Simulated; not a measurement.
# Mn2F4, r2SCAN: a self-consistent calculation at fixed positions

Program: an electronic-structure code (development build), plane waves with its own PAW datasets. The cell matches entry 9007535 of the Crystallography Open Database, at 1.041 times its volume per atom.

## Input

Lengths are in Å, energies in eV and positions fractional. Keys for the starting density, mixing and convergence are left out.

```yaml
crystal:
  lattice:
    - [4.939691, 0.0, 0.0]
    - [0.0, 4.939691, 0.0]
    - [0.0, 0.0, 3.355459]
  atoms:
    - { symbol: Mn, position: [0.0, 0.0, 0.0] }
    - { symbol: Mn, position: [0.5, 0.5, 0.5] }
    - { symbol: F, position: [0.3053, 0.3053, 0.0] }
    - { symbol: F, position: [0.1947, 0.8053, 0.5] }
    - { symbol: F, position: [0.6947, 0.6947, 0.0] }
    - { symbol: F, position: [0.8053, 0.1947, 0.5] }
kpoints:
  mp_grid: { grid: [4, 4, 5], shift: [0.5, 0.5, 0.5] }
magnetization:
  spin_polarized: false
scf:
  occupations: { method: fermi_dirac }
  lower_state_search: "off"
hamiltonian:
  pseudopotentials: { kind: paw }
  xc: r2scan
basis:
  ecutwfc: 500
```

## Result

- Free energy: -11044.6830 eV per cell, -1840.7805 eV per atom (its zero depends on the PAW datasets)
- Energy extrapolated to zero smearing: -11044.4801 eV per cell
- Valence electrons: 58
- k-points at the start of the run: 9
- Spin: not polarised

Electrons near each atom are the smooth valence density's integral over a sphere (radii in Å: Mn 1.40, F 0.96). The spheres may overlap, only waves up to 11 Å⁻¹ are summed, and the values aren't ionic charges.

| Atom | Electrons |
|---|---|
| Mn 1 | 14.03 |
| Mn 2 | 14.03 |
| F 3 | 6.70 |
| F 4 | 6.70 |
| F 5 | 6.70 |
| F 6 | 6.70 |

Long-wave Fourier components of the smooth valence density, as its integral over the cell times exp(-iG·r), in electrons:

| h k l | d, Å | Re | Im |
|---|---|---|---|
| 1 1 0 | 3.493 | 24.9 | 0.00 |
| 1 -1 0 | 3.493 | 24.9 | 0.00 |
| 0 1 1 | 2.776 | 12.6 | 0.00 |
| 0 1 -1 | 2.776 | 12.6 | 0.00 |
| 1 0 1 | 2.776 | 12.6 | 0.00 |
| 1 0 -1 | 2.776 | 12.6 | 0.00 |
| 0 2 0 | 2.470 | 3.42 | 0.00 |
| 2 0 0 | 2.470 | 3.42 | 0.00 |
| 1 1 1 | 2.420 | -16.8 | 0.00 |
| 1 1 -1 | 2.420 | -16.8 | 0.00 |
| 1 -1 1 | 2.420 | 16.8 | 0.00 |
| 1 -1 -1 | 2.420 | 16.8 | 0.00 |
| 1 2 0 | 2.209 | 10.6 | 0.00 |
| 1 -2 0 | 2.209 | -10.6 | 0.00 |

This state isn't known to be the ground state.
